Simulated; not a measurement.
# O, r2SCAN: a self-consistent calculation at fixed positions

Program: an electronic-structure code (development build), plane waves with its own PAW datasets. The system is an isolated atom, molecule or cluster in a periodic box.

## Input

Lengths are in Å, energies in eV and positions fractional. Keys for the starting density, mixing and convergence are left out.

```yaml
crystal:
  lattice:
    - [9.837426, 0.0, 0.0]
    - [0.0, 11.425077, 0.0]
    - [0.0, 0.0, 9.484546]
  atoms:
    - { symbol: O, position: [0.752333, 0.897627, 0.98165] }
kpoints:
  mp_grid: { grid: [1, 1, 1], shift: [0.0, 0.0, 0.0] }
magnetization:
  spin_polarized: false
scf:
  occupations: { method: gaussian, width: 0.1175 }
  lower_state_search: "off"
hamiltonian:
  pseudopotentials: { kind: paw }
  xc: r2scan
basis:
  ecutwfc: 500
```

## Result

- Free energy: -560.4436 eV per cell, -560.4436 eV per atom (its zero depends on the PAW datasets)
- Energy extrapolated to zero smearing: -560.3529 eV per cell
- Valence electrons: 6
- k-points at the start of the run: 1
- Spin: not polarised

Electrons near each atom are the smooth valence density's integral over a sphere (radii in Å: O 0.95). The spheres may overlap, only waves up to 11 Å⁻¹ are summed, and the values aren't ionic charges.

| Atom | Electrons |
|---|---|
| O 1 | 5.02 |

Long-wave Fourier components of the smooth valence density, as its integral over the cell times exp(-iG·r), in electrons:

| h k l | d, Å | Re | Im |
|---|---|---|---|
| 0 1 0 | 11.425 | 4.67 | 3.50 |
| 1 0 0 | 9.837 | 0.08 | 5.78 |
| 0 0 1 | 9.485 | 5.73 | 0.66 |
| 1 1 0 | 7.455 | -3.31 | 4.56 |
| 1 -1 0 | 7.455 | 3.45 | 4.46 |
| 0 1 1 | 7.298 | 4.08 | 3.86 |
| 0 1 -1 | 7.298 | 4.85 | 2.83 |
| 1 0 1 | 6.828 | -0.56 | 5.54 |
| 1 0 -1 | 6.828 | 0.72 | 5.52 |
| 1 1 1 | 5.861 | -3.67 | 3.99 |
| 1 1 -1 | 5.861 | -2.66 | 4.73 |
| 1 -1 1 | 5.861 | 2.80 | 4.65 |
| 1 -1 -1 | 5.861 | 3.79 | 3.88 |
| 0 2 0 | 5.713 | 1.51 | 5.18 |

This state isn't known to be the ground state.
